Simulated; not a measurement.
# Sn2Zr6, r2SCAN: a self-consistent calculation at fixed positions

Program: an electronic-structure code (development build), plane waves with its own PAW datasets. The cell matches entry 1528001 of the Crystallography Open Database, at 1.003 times its volume per atom.

## Input

Lengths are in Å, energies in eV and positions fractional. Keys for the starting density, mixing and convergence are left out.

```yaml
crystal:
  lattice:
    - [5.634977, 0.0, 0.0]
    - [0.0, 5.634977, 0.0]
    - [0.0, 0.0, 5.634977]
  atoms:
    - { symbol: Sn, position: [0.0, 0.0, 0.0] }
    - { symbol: Sn, position: [0.5, 0.5, 0.5] }
    - { symbol: Zr, position: [0.25, 0.0, 0.5] }
    - { symbol: Zr, position: [0.5, 0.75, 0.0] }
    - { symbol: Zr, position: [0.75, 0.0, 0.5] }
    - { symbol: Zr, position: [0.5, 0.25, 0.0] }
    - { symbol: Zr, position: [0.0, 0.5, 0.75] }
    - { symbol: Zr, position: [0.0, 0.5, 0.25] }
kpoints:
  mp_grid: { grid: [3, 3, 3], shift: [0.5, 0.5, 0.5] }
magnetization:
  spin_polarized: false
scf:
  occupations: { method: fermi_dirac, width: 0.1058 }
  lower_state_search: "off"
hamiltonian:
  pseudopotentials: { kind: paw }
  xc: r2scan
basis:
  ecutwfc: 500
```

## Result

- Free energy: -37250.9421 eV per cell, -4656.3678 eV per atom (its zero depends on the PAW datasets)
- Energy extrapolated to zero smearing: -37250.7619 eV per cell
- Valence electrons: 100
- k-points at the start of the run: 4
- Spin: not polarised

Electrons near each atom are the smooth valence density's integral over a sphere (radii in Å: Sn 1.40, Zr 1.40). The spheres may overlap, only waves up to 11 Å⁻¹ are summed, and the values aren't ionic charges.

| Atom | Electrons |
|---|---|
| Sn 1 | 12.44 |
| Sn 2 | 12.44 |
| Zr 3 | 10.08 |
| Zr 4 | 10.08 |
| Zr 5 | 10.08 |
| Zr 6 | 10.08 |
| Zr 7 | 10.08 |
| Zr 8 | 10.08 |

Long-wave Fourier components of the smooth valence density, as its integral over the cell times exp(-iG·r), in electrons:

| h k l | d, Å | Re | Im |
|---|---|---|---|
| 0 1 1 | 3.985 | 4.46 | 0.00 |
| 0 1 -1 | 3.985 | 4.46 | 0.00 |
| 1 0 1 | 3.985 | 4.46 | 0.00 |
| 1 0 -1 | 3.985 | 4.46 | 0.00 |
| 1 1 0 | 3.985 | 4.46 | 0.00 |
| 1 -1 0 | 3.985 | 4.46 | 0.00 |
| 0 0 2 | 2.817 | 26.6 | 0.00 |
| 0 2 0 | 2.817 | 26.6 | 0.00 |
| 2 0 0 | 2.817 | 26.6 | 0.00 |
| 0 1 2 | 2.520 | 18.6 | 0.00 |
| 0 1 -2 | 2.520 | 18.6 | 0.00 |
| 0 2 1 | 2.520 | -18.6 | 0.00 |
| 0 2 -1 | 2.520 | -18.6 | 0.00 |
| 1 0 2 | 2.520 | -18.6 | 0.00 |

This state isn't known to be the ground state.
